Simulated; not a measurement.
# CsP3Zn4, r2SCAN: a self-consistent calculation at fixed positions

Program: an electronic-structure code (development build), plane waves with its own PAW datasets. The cell is strained, with displaced atoms. It was generated, and needn't be a real material.

## Input

Lengths are in Å, energies in eV and positions fractional. Keys for the starting density, mixing and convergence are left out.

```yaml
crystal:
  lattice:
    - [3.919494, -0.01066, -0.088301]
    - [-0.01066, 3.829465, 0.016813]
    - [-0.223332, 0.042524, 10.279749]
  atoms:
    - { symbol: Cs, position: [0.996772, 0.998918, 0.494844] }
    - { symbol: P, position: [0.496299, 0.483522, 0.279113] }
    - { symbol: P, position: [0.465404, 0.490649, 0.731054] }
    - { symbol: P, position: [0.014355, 0.008728, 0.999349] }
    - { symbol: Zn, position: [0.974075, 0.50528, 0.151789] }
    - { symbol: Zn, position: [0.490664, 0.005263, 0.15418] }
    - { symbol: Zn, position: [0.981298, 0.503911, 0.839345] }
    - { symbol: Zn, position: [0.491849, 0.011118, 0.834567] }
kpoints:
  mp_grid: { grid: [5, 5, 2], shift: [0.0, 0.5, 0.0] }
magnetization:
  spin_polarized: false
scf:
  occupations: { method: fermi_dirac }
  lower_state_search: "off"
hamiltonian:
  pseudopotentials: { kind: paw }
  xc: r2scan
basis:
  ecutwfc: 500
```

## Result

- Free energy: -21268.5806 eV per cell, -2658.5726 eV per atom (its zero depends on the PAW datasets)
- Energy extrapolated to zero smearing: -21268.5798 eV per cell
- Valence electrons: 72
- k-points at the start of the run: 26
- Spin: not polarised

Electrons near each atom are the smooth valence density's integral over a sphere (radii in Å: Cs 1.40, P 1.39, Zn 1.40). The spheres may overlap, only waves up to 11 Å⁻¹ are summed, and the values aren't ionic charges.

| Atom | Electrons |
|---|---|
| Cs 1 | 6.70 |
| P 2 | 4.77 |
| P 3 | 5.04 |
| P 4 | 4.81 |
| Zn 5 | 11.57 |
| Zn 6 | 11.63 |
| Zn 7 | 11.68 |
| Zn 8 | 11.75 |

Long-wave Fourier components of the smooth valence density, as its integral over the cell times exp(-iG·r), in electrons:

| h k l | d, Å | Re | Im |
|---|---|---|---|
| 0 0 1 | 10.272 | 20.4 | 0.57 |
| 0 0 2 | 5.136 | -14.2 | -0.21 |
| 1 0 0 | 3.917 | 1.42 | 0.76 |
| 0 1 0 | 3.829 | 1.47 | -1.01 |
| 1 0 -1 | 3.715 | -1.31 | 0.77 |
| 1 0 1 | 3.607 | 0.30 | 0.53 |
| 0 1 1 | 3.598 | -0.85 | -0.43 |
| 0 1 -1 | 3.578 | -1.35 | -0.18 |
| 0 0 3 | 3.424 | -34.6 | -3.88 |
| 1 0 -2 | 3.183 | 9.89 | -0.33 |
| 0 1 2 | 3.082 | 8.47 | 0.25 |
| 0 1 -2 | 3.058 | 7.56 | 0.61 |
| 1 0 2 | 3.050 | 9.52 | 0.01 |
| 1 -1 0 | 2.745 | -24.8 | -4.33 |

This state isn't known to be the ground state.
